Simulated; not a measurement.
# ErO6MoBa2, BLYP: a self-consistent calculation at fixed positions

Program: an electronic-structure code (development build), plane waves with its own PAW datasets. The cell is a known structure type with other elements put in, then strained and with its atoms displaced. It was generated, and needn't be a real material.

## Input

Lengths are in Å, energies in eV and positions fractional. Keys for the starting density, mixing and convergence are left out.

```yaml
crystal:
  lattice:
    - [0.001324, 5.982718, 0.002199]
    - [5.975878, 0.001324, 0.00176]
    - [2.987352, 2.990461, -4.238579]
  atoms:
    - { symbol: Er, position: [0.491203, 0.503361, 0.008788] }
    - { symbol: O, position: [0.232079, 0.222587, 0.542761] }
    - { symbol: O, position: [0.756187, 0.771685, 0.4756] }
    - { symbol: Mo, position: [0.013361, 0.008589, 0.978368] }
    - { symbol: Ba, position: [0.758164, 0.250368, 0.491039] }
    - { symbol: Ba, position: [0.249559, 0.740623, 0.508709] }
    - { symbol: O, position: [0.239623, 0.240931, 0.002328] }
    - { symbol: O, position: [0.225463, 0.755143, 0.013678] }
    - { symbol: O, position: [0.762556, 0.768609, 0.003151] }
    - { symbol: O, position: [0.783326, 0.23833, 0.984516] }
kpoints:
  mp_grid: { grid: [4, 4, 4], shift: [0.0, 0.0, 0.0] }
magnetization:
  spin_polarized: false
scf:
  occupations: { method: fermi_dirac, width: 0.0361 }
  lower_state_search: "off"
hamiltonian:
  pseudopotentials: { kind: paw }
  xc: blyp
basis:
  ecutwfc: 420
```

## Result

- Free energy: -32443.5880 eV per cell, -3244.3588 eV per atom (its zero depends on the PAW datasets)
- Energy extrapolated to zero smearing: -32443.5218 eV per cell
- Valence electrons: 92
- k-points at the start of the run: 36
- Spin: not polarised

Electrons near each atom are the smooth valence density's integral over a sphere (radii in Å: Er 1.40, O 0.95, Mo 1.40, Ba 1.40). The spheres may overlap, only waves up to 11 Å⁻¹ are summed, and the values aren't ionic charges.

| Atom | Electrons |
|---|---|
| Er 1 | 20.28 |
| O 2 | 5.77 |
| O 3 | 5.67 |
| Mo 4 | 13.37 |
| Ba 5 | 7.36 |
| Ba 6 | 7.36 |
| O 7 | 5.69 |
| O 8 | 5.72 |
| O 9 | 5.71 |
| O 10 | 5.70 |

Long-wave Fourier components of the smooth valence density, as the integral over the cell of the density times exp(-iG·r), in electrons:

| h k l | d, Å | Re | Im |
|---|---|---|---|
| 1 0 0 | 4.891 | -3.69 | -1.85 |
| 1 0 1 | 4.887 | -4.00 | 0.37 |
| 0 1 0 | 4.886 | -4.81 | -0.12 |
| 0 1 1 | 4.884 | -4.75 | 2.11 |
| 0 0 1 | 4.241 | 26.9 | 0.83 |
| 1 1 1 | 4.229 | 26.8 | 0.08 |
| 1 -1 0 | 4.227 | 27.0 | 2.57 |
| 1 1 0 | 2.996 | 20.0 | -0.72 |
| 1 -1 -1 | 2.994 | 20.1 | 0.46 |
| 1 -1 1 | 2.994 | 20.2 | 1.52 |
| 1 1 2 | 2.993 | 19.9 | 1.15 |
| 2 0 1 | 2.991 | 20.1 | 1.10 |
| 0 2 1 | 2.988 | 19.9 | -0.74 |
| 1 0 -1 | 2.557 | -6.73 | -3.15 |

This state isn't known to be the ground state. Spin polarisation was switched off, and a magnetic state may lie much lower.
